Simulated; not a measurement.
# O10RbNb3Sr2, a composed functional: a self-consistent calculation at fixed positions

Program: an electronic-structure code (development build), plane waves with its own PAW datasets. The cell is disordered. It was generated, and needn't be a real material.

## Input

Lengths are in Å, energies in eV and positions fractional. Keys for the starting density, mixing and convergence are left out.

```yaml
crystal:
  lattice:
    - [6.436066, 1.242148, -1.009403]
    - [-0.776925, 6.471512, 0.978133]
    - [1.020355, -0.107541, 5.269494]
  atoms:
    - { symbol: O, position: [0.108721, 0.537339, 0.369528] }
    - { symbol: O, position: [0.358048, 0.507828, 0.067082] }
    - { symbol: O, position: [0.206696, 0.70265, 0.795593] }
    - { symbol: O, position: [0.549189, 0.738795, 0.895415] }
    - { symbol: O, position: [0.518097, 0.641004, 0.200231] }
    - { symbol: O, position: [0.2592, 0.087171, 0.817105] }
    - { symbol: Rb, position: [0.85074, 0.128655, 0.493378] }
    - { symbol: O, position: [0.207222, 0.292517, 0.382523] }
    - { symbol: O, position: [0.890109, 0.043141, 0.992427] }
    - { symbol: Nb, position: [0.836817, 0.729455, 0.202077] }
    - { symbol: Nb, position: [0.241689, 0.853949, 0.255376] }
    - { symbol: Nb, position: [0.551391, 0.112676, 0.030069] }
    - { symbol: Sr, position: [0.463931, 0.46805, 0.624018] }
    - { symbol: Sr, position: [0.040429, 0.379545, 0.947246] }
    - { symbol: O, position: [0.40035, 0.111959, 0.424714] }
    - { symbol: O, position: [0.072843, 0.917169, 0.840454] }
kpoints:
  mp_grid: { grid: [3, 3, 4], shift: [0.5, 0.5, 0.5] }
magnetization:
  spin_polarized: false
scf:
  occupations: { method: fermi_dirac }
  lower_state_search: "off"
hamiltonian:
  pseudopotentials: { kind: paw }
  xc: { exchange: r2scan, correlation: pbe }
basis:
  ecutwfc: 500
```

## Result

- Free energy: -29737.3009 eV per cell, -1858.5813 eV per atom (its zero depends on the PAW datasets)
- Energy extrapolated to zero smearing: -29737.1414 eV per cell
- Valence electrons: 128
- k-points at the start of the run: 18
- Spin: not polarised

Electrons near each atom are the smooth valence density's integral over a sphere (radii in Å: O 0.95, Rb 1.40, Nb 1.40, Sr 1.40). The spheres may overlap, only waves up to 11 Å⁻¹ are summed, and the values aren't ionic charges.

| Atom | Electrons |
|---|---|
| O 1 | 5.60 |
| O 2 | 5.58 |
| O 3 | 5.55 |
| O 4 | 5.48 |
| O 5 | 5.61 |
| O 6 | 5.54 |
| Rb 7 | 7.60 |
| O 8 | 5.53 |
| O 9 | 5.69 |
| Nb 10 | 11.15 |
| Nb 11 | 10.92 |
| Nb 12 | 11.08 |
| Sr 13 | 8.16 |
| Sr 14 | 8.17 |
| O 15 | 5.55 |
| O 16 | 5.50 |

Long-wave Fourier components of the smooth valence density, as its integral over the cell times exp(-iG·r), in electrons:

| h k l | d, Å | Re | Im |
|---|---|---|---|
| 1 0 0 | 6.622 | -2.50 | -20.5 |
| 0 1 0 | 6.549 | 6.05 | 6.26 |
| 0 0 1 | 5.338 | 18.3 | -13.6 |
| 1 1 0 | 4.762 | 3.21 | 7.35 |
| 1 -1 0 | 4.558 | 4.12 | 4.90 |
| 0 1 1 | 4.362 | 15.1 | 11.6 |
| 1 0 1 | 4.211 | 0.98 | 5.56 |
| 1 0 -1 | 4.103 | -4.71 | 4.87 |
| 0 1 -1 | 3.945 | -2.82 | 6.24 |
| 1 1 1 | 3.731 | 3.51 | 11.6 |
| 1 -1 -1 | 3.560 | 0.49 | 2.50 |
| 1 1 -1 | 3.399 | -3.06 | -12.1 |
| 1 -1 1 | 3.379 | -2.52 | 6.06 |
| 2 0 0 | 3.311 | 4.03 | 3.09 |

This state isn't known to be the ground state.
